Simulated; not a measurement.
# K4P4Na2In2, PBE: a self-consistent calculation at fixed positions

Program: an electronic-structure code (development build), plane waves with its own PAW datasets. The cell is a slab in vacuum. It was generated, and needn't be a real material.

## Input

Lengths are in Å, energies in eV and positions fractional. Keys for the starting density, mixing and convergence are left out.

```yaml
crystal:
  lattice:
    - [6.608154, 0.0, 0.0]
    - [-3.39924, -8.377744, 0.0]
    - [0.0, 0.0, 20.52557187]
  atoms:
    - { symbol: K, position: [0.748914, 0.57, 0.39301171] }
    - { symbol: K, position: [0.152275, 0.32588, 0.36879401] }
    - { symbol: K, position: [0.590692, 0.161704, 0.49998998] }
    - { symbol: K, position: [0.208243, 0.397257, 0.56200397] }
    - { symbol: P, position: [0.47017, 0.859822, 0.63120599] }
    - { symbol: P, position: [0.337432, 0.679382, 0.45032229] }
    - { symbol: P, position: [0.803532, 0.555856, 0.55991742] }
    - { symbol: P, position: [0.050756, 0.020335, 0.50569526] }
    - { symbol: Na, position: [0.22329, 0.978987, 0.39212673] }
    - { symbol: Na, position: [0.71729, 0.960802, 0.39256221] }
    - { symbol: In, position: [0.670451, 0.782149, 0.53486216] }
    - { symbol: In, position: [0.154202, 0.778696, 0.53750441] }
kpoints:
  mp_grid: { grid: [3, 2, 1], shift: [0.0, 0.5, 0.0] }
magnetization:
  spin_polarized: false
scf:
  occupations: { method: fermi_dirac }
hamiltonian:
  pseudopotentials: { kind: paw }
  xc: pbe
basis:
  ecutwfc: 420
```

## Result

- Free energy: -23341.9727 eV per cell, -1945.1644 eV per atom (its zero depends on the PAW datasets)
- Energy extrapolated to zero smearing: -23341.8132 eV per cell
- Valence electrons: 100
- k-points at the start of the run: 3
- Spin: not polarised

Electrons near each atom are the smooth valence density's integral over a sphere (radii in Å: K 1.40, P 1.39, Na 1.40, In 1.40). The spheres may overlap, only waves up to 11 Å⁻¹ are summed, and the values aren't ionic charges.

| Atom | Electrons |
|---|---|
| K 1 | 7.82 |
| K 2 | 7.82 |
| K 3 | 7.83 |
| K 4 | 7.81 |
| P 5 | 4.11 |
| P 6 | 4.37 |
| P 7 | 4.35 |
| P 8 | 4.35 |
| Na 9 | 8.31 |
| Na 10 | 8.27 |
| In 11 | 11.52 |
| In 12 | 11.59 |

Long-wave Fourier components of the smooth valence density, as its integral over the cell times exp(-iG·r), in electrons:

| h k l | d, Å | Re | Im |
|---|---|---|---|
| 0 0 1 | 20.526 | -86.3 | -9.65 |
| 0 0 2 | 10.263 | 52.9 | 11.2 |
| 0 1 0 | 8.378 | 9.20 | 19.8 |
| 0 1 1 | 7.756 | -14.4 | -22.0 |
| 0 1 -1 | 7.756 | -1.62 | -15.4 |
| 0 0 3 | 6.842 | -17.3 | -1.86 |
| 0 1 2 | 6.490 | 14.3 | 22.0 |
| 0 1 -2 | 6.490 | -3.82 | 8.88 |
| 1 -1 0 | 6.171 | 2.51 | 4.06 |
| 1 0 0 | 6.123 | -0.46 | -2.92 |
| 1 -1 1 | 5.910 | -2.52 | -7.34 |
| 1 -1 -1 | 5.910 | -0.66 | 2.89 |
| 1 0 1 | 5.868 | 1.46 | -1.49 |
| 1 0 -1 | 5.868 | -0.32 | 5.23 |

This state isn't known to be the ground state.
